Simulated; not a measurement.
# P2Sb4Tl2, LDA: a self-consistent calculation at fixed positions

Program: an electronic-structure code (development build), plane waves with its own PAW datasets. The cell is a known structure type with other elements put in, at an estimated volume. It was generated, and needn't be a real material.

## Input

Lengths are in Å, energies in eV and positions fractional. Keys for the starting density, mixing and convergence are left out.

```yaml
crystal:
  lattice:
    - [0.0, 0.0, 6.622478]
    - [4.065613, -4.065613, 3.311239]
    - [4.065613, 4.065613, -3.311239]
  atoms:
    - { symbol: P, position: [0.75, 0.5, 0.5] }
    - { symbol: P, position: [0.25, 0.5, 0.5] }
    - { symbol: Sb, position: [0.67, 0.5, 0.84] }
    - { symbol: Sb, position: [0.17, 0.16, 0.5] }
    - { symbol: Sb, position: [0.33, 0.5, 0.16] }
    - { symbol: Sb, position: [0.83, 0.84, 0.5] }
    - { symbol: Tl, position: [0.25, 0.0, 0.0] }
    - { symbol: Tl, position: [0.75, 0.0, 0.0] }
kpoints:
  mp_grid: { grid: [4, 3, 3], shift: [0.5, 0.5, 0.5] }
magnetization:
  spin_polarized: false
scf:
  occupations: { method: fermi_dirac }
  lower_state_search: "off"
hamiltonian:
  pseudopotentials: { kind: paw }
  xc: lda
basis:
  ecutwfc: 420
```

## Result

- Free energy: -49087.2070 eV per cell, -6135.9009 eV per atom (its zero depends on the PAW datasets)
- Energy extrapolated to zero smearing: -49087.1129 eV per cell
- Valence electrons: 96
- k-points at the start of the run: 12
- Spin: not polarised

Electrons near each atom are the smooth valence density's integral over a sphere (radii in Å: P 1.39, Sb 1.40, Tl 1.40). The spheres may overlap, only waves up to 11 Å⁻¹ are summed, and the values aren't ionic charges.

| Atom | Electrons |
|---|---|
| P 1 | 4.54 |
| P 2 | 4.54 |
| Sb 3 | 13.09 |
| Sb 4 | 13.09 |
| Sb 5 | 13.09 |
| Sb 6 | 13.09 |
| Tl 7 | 11.24 |
| Tl 8 | 11.24 |

Long-wave Fourier components of the smooth valence density, as its integral over the cell times exp(-iG·r), in electrons:

| h k l | d, Å | Re | Im |
|---|---|---|---|
| 0 0 1 | 5.750 | 2.16 | 0.00 |
| 0 1 0 | 5.750 | 2.16 | 0.00 |
| 0 1 1 | 4.066 | 0.22 | 0.00 |
| 0 1 -1 | 4.066 | 0.23 | 0.00 |
| 2 1 -1 | 3.311 | 19.0 | 0.00 |
| 1 0 1 | 3.188 | -27.5 | 0.00 |
| 1 -1 0 | 3.188 | 27.5 | 0.00 |
| 1 -1 -1 | 3.188 | -27.5 | 0.00 |
| 1 0 -2 | 3.188 | 27.5 | 0.00 |
| 1 1 1 | 3.188 | 27.5 | 0.00 |
| 1 2 0 | 3.188 | -27.5 | 0.00 |
| 1 1 -2 | 3.188 | -27.5 | 0.00 |
| 1 2 -1 | 3.188 | 27.5 | 0.00 |
| 0 0 2 | 2.875 | 26.0 | 0.00 |

This state isn't known to be the ground state.
